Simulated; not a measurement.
# Ru4MnZn11, r2SCAN: a self-consistent calculation at fixed positions

Program: an electronic-structure code (development build), plane waves with its own PAW datasets. The cell is a crystal's, with a point defect. It was generated, and needn't be a real material.

## Input

Lengths are in Å, energies in eV and positions fractional. Keys for the starting density, mixing and convergence are left out.

```yaml
crystal:
  lattice:
    - [0.027961, 7.569064, -0.045551]
    - [3.864986, 0.01398, 0.019057]
    - [1.886187, -1.838289, -7.636646]
  atoms:
    - { symbol: Ru, position: [0.933822, 0.113165, 0.78233], spin: 2.0 }
    - { symbol: Ru, position: [0.467677, 0.109781, 0.795352], spin: 2.0 }
    - { symbol: Ru, position: [0.565577, 0.910426, 0.2339], spin: 2.0 }
    - { symbol: Ru, position: [0.087374, 0.906394, 0.249096], spin: 2.0 }
    - { symbol: Mn, position: [0.243494, 0.04743, 0.979583], spin: -4.5 }
    - { symbol: Zn, position: [0.774995, 0.985213, 0.985115] }
    - { symbol: Zn, position: [0.016531, 0.494495, 0.021516] }
    - { symbol: Zn, position: [0.508806, 0.431971, 0.064777] }
    - { symbol: Zn, position: [0.623146, 0.228308, 0.509471] }
    - { symbol: Zn, position: [0.128294, 0.304622, 0.528433] }
    - { symbol: Zn, position: [0.870424, 0.685775, 0.537612] }
    - { symbol: Zn, position: [0.334559, 0.638758, 0.503652] }
    - { symbol: Zn, position: [0.179608, 0.540193, 0.74952] }
    - { symbol: Zn, position: [0.694637, 0.648193, 0.753241] }
    - { symbol: Zn, position: [0.274145, 0.42692, 0.259705] }
    - { symbol: Zn, position: [0.82321, 0.383349, 0.241924] }
kpoints:
  mp_grid: { grid: [3, 5, 3], shift: [0.0, 0.5, 0.0] }
magnetization:
  spin_polarized: true
scf:
  occupations: { method: fermi_dirac }
hamiltonian:
  pseudopotentials: { kind: paw }
  xc: r2scan
basis:
  ecutwfc: 500
```

## Result

- Free energy: -64045.8442 eV per cell, -4002.8653 eV per atom (its zero depends on the PAW datasets)
- Energy extrapolated to zero smearing: -64045.7568 eV per cell
- Valence electrons: 211
- k-points at the start of the run: 23
- Spin: collinear

Electrons near each atom are the smooth valence density's integral over a sphere (radii in Å: Ru 1.40, Mn 1.40, Zn 1.40). The spheres may overlap, only waves up to 11 Å⁻¹ are summed, and the values aren't ionic charges. The spin moments are the program's own, from other spheres that don't overlap.

| Atom | Electrons | Spin moment, μB |
|---|---|---|
| Ru 1 | 15.47 | 0.04 |
| Ru 2 | 15.13 | 0.33 |
| Ru 3 | 15.21 | -0.37 |
| Ru 4 | 15.34 | -0.39 |
| Mn 5 | 14.62 | -3.51 |
| Zn 6 | 11.92 | 0.00 |
| Zn 7 | 11.79 | 0.00 |
| Zn 8 | 11.94 | -0.01 |
| Zn 9 | 11.35 | -0.01 |
| Zn 10 | 11.88 | 0.00 |
| Zn 11 | 11.50 | 0.00 |
| Zn 12 | 11.86 | 0.00 |
| Zn 13 | 11.84 | -0.01 |
| Zn 14 | 11.61 | 0.00 |
| Zn 15 | 11.88 | 0.00 |
| Zn 16 | 11.40 | 0.00 |

Long-wave Fourier components of the smooth valence density, as its integral over the cell times exp(-iG·r), in electrons:

| h k l | d, Å | Re | Im |
|---|---|---|---|
| 0 0 1 | 7.657 | 10.9 | 1.66 |
| 1 0 0 | 7.369 | 6.36 | -4.66 |
| 1 0 -1 | 6.045 | 5.17 | -2.78 |
| 1 0 1 | 4.790 | -6.05 | 4.08 |
| 0 0 2 | 3.828 | -8.90 | -4.96 |
| 1 0 -2 | 3.768 | -2.74 | -4.77 |
| 0 1 0 | 3.756 | -2.25 | -12.1 |
| 0 1 1 | 3.738 | 25.4 | -2.98 |
| 2 0 0 | 3.684 | -3.82 | -10.8 |
| 2 0 -1 | 3.663 | 16.6 | 3.84 |
| 1 1 0 | 3.432 | -11.4 | 12.4 |
| 1 -1 -1 | 3.405 | 8.03 | -12.9 |
| 1 -1 0 | 3.267 | -1.41 | 6.83 |
| 1 1 1 | 3.267 | -5.56 | -17.4 |

This state isn't known to be the ground state.
